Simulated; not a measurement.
# Rh3CaGa2, a composed functional: a self-consistent calculation at fixed positions

Program: an electronic-structure code (development build), plane waves with its own PAW datasets. The cell is a known structure type with other elements put in, then strained and with its atoms displaced. It was generated, and needn't be a real material.

## Input

Lengths are in Å, energies in eV and positions fractional. Keys for the starting density, mixing and convergence are left out.

```yaml
crystal:
  lattice:
    - [5.812729, -0.002649, -0.013775]
    - [-2.908659, 5.142254, 0.132338]
    - [-0.007244, 0.076174, 3.083565]
  atoms:
    - { symbol: Rh, position: [0.507503, 0.999386, 0.989246] }
    - { symbol: Rh, position: [0.494269, 0.507762, 0.0356] }
    - { symbol: Rh, position: [0.009619, 0.518546, 0.996183] }
    - { symbol: Ca, position: [0.060219, 0.008814, 0.467311] }
    - { symbol: Ga, position: [0.334498, 0.705298, 0.447114] }
    - { symbol: Ga, position: [0.700381, 0.377646, 0.485523] }
kpoints:
  mp_grid: { grid: [2, 2, 4], shift: [0, 0, 0] }
magnetization:
  spin_polarized: false
scf:
  occupations: { method: fermi_dirac }
hamiltonian:
  pseudopotentials: { kind: paw }
  xc:
    exchange: pbe
    correlation: pbe
    exx: { coeff: 0.456, omega: 0.292 }
basis:
  ecutwfc: 420
```

## Result

The hybrid ran on the mesh above. Its free energy and density were then corrected to a 4×4×6 mesh, by adding the change that a PBE run showed between the two meshes.

- Free energy: -28607.1246 eV per cell, -4767.8541 eV per atom (its zero depends on the PAW datasets)
- Valence electrons: 87
- k-points at the start of the run: 12
- Spin: not polarised

Electrons near each atom are the smooth valence density's integral over a sphere (radii in Å: Rh 1.40, Ca 1.40, Ga 1.40). The spheres may overlap, only waves up to 11 Å⁻¹ are summed, and the values aren't ionic charges.

| Atom | Electrons |
|---|---|
| Rh 1 | 16.89 |
| Rh 2 | 16.75 |
| Rh 3 | 16.99 |
| Ca 4 | 8.46 |
| Ga 5 | 13.83 |
| Ga 6 | 13.34 |

Long-wave Fourier components of the smooth valence density, as its integral over the cell times exp(-iG·r), in electrons:

| h k l | d, Å | Re | Im |
|---|---|---|---|
| 0 1 0 | 5.136 | -17.8 | 5.01 |
| 1 -1 0 | 5.061 | -19.7 | -3.27 |
| 1 0 0 | 5.057 | -16.3 | -2.60 |
| 0 0 1 | 3.081 | 9.32 | -6.56 |
| 1 -2 0 | 2.951 | 10.9 | 6.79 |
| 1 1 0 | 2.949 | 11.0 | -6.64 |
| 2 -1 0 | 2.906 | 11.0 | -4.99 |
| 0 1 1 | 2.701 | -3.94 | 3.03 |
| 1 -1 -1 | 2.665 | -6.51 | 5.77 |
| 1 0 1 | 2.655 | -9.43 | 2.64 |
| 1 0 -1 | 2.608 | -5.02 | -2.21 |
| 1 -1 1 | 2.599 | -3.98 | 2.28 |
| 0 1 -1 | 2.587 | -7.82 | -2.74 |
| 0 2 0 | 2.568 | 25.5 | 0.44 |

This state isn't known to be the ground state.
